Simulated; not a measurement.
# Co2Ce2B4, PBE: a self-consistent calculation at fixed positions

Program: an electronic-structure code (development build), plane waves with its own PAW datasets. The cell is a known structure type with other elements put in, at an estimated volume. It was generated, and needn't be a real material.

## Input

Lengths are in Å, energies in eV and positions fractional. Keys for the starting density, mixing and convergence are left out.

```yaml
crystal:
  lattice:
    - [3.72769693, 0.0, 0.0]
    - [1.86384847, -7.58298503, 0.0]
    - [0.0, 0.0, -3.68469989]
  atoms:
    - { symbol: Co, position: [0.66, 0.68, 0.25] }
    - { symbol: Co, position: [0.34, 0.32, 0.75] }
    - { symbol: Ce, position: [0.102, 0.796, 0.75] }
    - { symbol: Ce, position: [0.898, 0.204, 0.25] }
    - { symbol: B, position: [0.473, 0.054, 0.75] }
    - { symbol: B, position: [0.527, 0.946, 0.25] }
    - { symbol: B, position: [0.252, 0.496, 0.25] }
    - { symbol: B, position: [0.748, 0.504, 0.75] }
kpoints:
  mp_grid: { grid: [5, 3, 5], shift: [0.0, 0.0, 0.5] }
magnetization:
  spin_polarized: false
scf:
  occupations: { method: fermi_dirac }
hamiltonian:
  pseudopotentials: { kind: paw }
  xc: pbe
basis:
  ecutwfc: 420
```

## Result

- Free energy: -24027.4643 eV per cell, -3003.4330 eV per atom (its zero depends on the PAW datasets)
- Energy extrapolated to zero smearing: -24027.3254 eV per cell
- Valence electrons: 70
- k-points at the start of the run: 24
- Spin: not polarised

Electrons near each atom are the smooth valence density's integral over a sphere (radii in Å: Co 1.39, Ce 1.40, B 1.15). The spheres may overlap, only waves up to 11 Å⁻¹ are summed, and the values aren't ionic charges.

| Atom | Electrons |
|---|---|
| Co 1 | 17.14 |
| Co 2 | 17.14 |
| Ce 3 | 9.50 |
| Ce 4 | 9.50 |
| B 5 | 2.84 |
| B 6 | 2.84 |
| B 7 | 2.53 |
| B 8 | 2.53 |

Long-wave Fourier components of the smooth valence density, as its integral over the cell times exp(-iG·r), in electrons:

| h k l | d, Å | Re | Im |
|---|---|---|---|
| 0 1 0 | 7.583 | -8.19 | 0.00 |
| 0 2 0 | 3.792 | -22.1 | 0.00 |
| 1 0 0 | 3.620 | -8.58 | 0.00 |
| 1 1 0 | 3.620 | -8.58 | 0.00 |
| 0 1 1 | 3.314 | 14.7 | 0.00 |
| 0 1 -1 | 3.314 | -14.7 | 0.00 |
| 1 2 0 | 3.000 | 19.5 | 0.00 |
| 1 -1 0 | 3.000 | 19.5 | 0.00 |
| 0 2 1 | 2.642 | -20.4 | 0.00 |
| 0 2 -1 | 2.642 | 20.4 | 0.00 |
| 1 0 1 | 2.582 | 21.9 | 0.00 |
| 1 0 -1 | 2.582 | -21.9 | 0.00 |
| 1 1 1 | 2.582 | -21.9 | 0.00 |
| 1 1 -1 | 2.582 | 21.9 | 0.00 |

This state isn't known to be the ground state.
